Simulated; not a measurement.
# VN, PBE +U with spin-orbit coupling: a self-consistent calculation at fixed positions

Program: an electronic-structure code (development build), plane waves with its own PAW datasets. The cell is strained, with displaced atoms. It was generated, and needn't be a real material.

## Input

Lengths are in Å, energies in eV and positions fractional. Keys for the starting density, mixing and convergence are left out.

```yaml
crystal:
  lattice:
    - [-0.075155, 2.054371, 2.167012]
    - [2.040494, -0.045363, 2.137219]
    - [1.969258, 1.953342, 0.025874]
  atoms:
    - { symbol: V, position: [0.00148, 0.010555, 0.960348], spin: 2, spin_axis: [0.70994, 0.7042, 0.00933] }
    - { symbol: "N", position: [0.540068, 0.474873, 0.59091] }
kpoints:
  mp_grid: { grid: [7, 7, 8], shift: [0.0, 0.0, 0.0] }
magnetization:
  noncollinear: true
  spin_orbit: true
scf:
  occupations: { method: methfessel_paxton, width: 0.1073 }
hamiltonian:
  pseudopotentials: { kind: paw_fr }
  xc: pbe
  hubbard:
    projectors: all-electron-ortho-atomic
    sites: [{ species: V, l: d, u_eff: 3.61 }]
basis:
  ecutwfc: 420
```

## Result

- Free energy: -3294.0137 eV per cell, -1647.0068 eV per atom (its zero depends on the PAW datasets)
- Energy extrapolated to zero smearing: -3294.0137 eV per cell
- Valence electrons: 18
- k-points at the start of the run: 392
- Spin: spinor wavefunctions
- Total spin moment of the cell: about (0.3, 2.0, -0.2) μB

Electrons near each atom are the smooth valence density's integral over a sphere (radii in Å: V 1.40, N 1.02). The spheres may overlap, only waves up to 11 Å⁻¹ are summed, and the values aren't ionic charges. The spin moments are the program's own, under a smooth weight round each atom that overlaps its neighbours', so an atom can show some of a neighbour's spin and they needn't add up to the total.

| Atom | Electrons | Spin moment (x, y, z), μB |
|---|---|---|
| V 1 | 13.47 | 0.28, 1.75, -0.14 |
| N 2 | 5.26 | 0.07, 0.40, -0.03 |

Eigenvalues of the Hubbard occupation matrices (spin and orbital together):

- V 1 3d: 0.07 0.11 0.14 0.20 0.27 0.32 0.40 0.41 0.84 0.94

Long-wave Fourier components of the smooth valence density, as its integral over the cell times exp(-iG·r), in electrons:

| h k l | d, Å | Re | Im |
|---|---|---|---|
| 1 0 0 | 2.468 | 4.39 | 0.67 |
| 0 1 0 | 2.423 | 4.22 | -0.93 |
| 1 1 1 | 2.346 | 4.61 | 2.91 |
| 0 0 1 | 2.308 | 4.31 | 3.15 |
| 1 1 0 | 2.139 | 8.55 | -0.69 |
| 0 1 1 | 2.038 | 7.82 | 0.17 |
| 1 0 1 | 2.022 | 7.12 | -0.25 |
| 1 -1 0 | 1.490 | 4.63 | -0.23 |
| 2 1 1 | 1.489 | 4.30 | -0.27 |
| 1 0 -1 | 1.476 | 4.59 | -0.60 |
| 1 2 1 | 1.475 | 4.48 | -0.12 |
| 0 1 -1 | 1.450 | 4.01 | -0.40 |
| 1 1 2 | 1.387 | 3.14 | 0.49 |
| 2 1 0 | 1.296 | 2.14 | -0.01 |

This state isn't known to be the ground state.
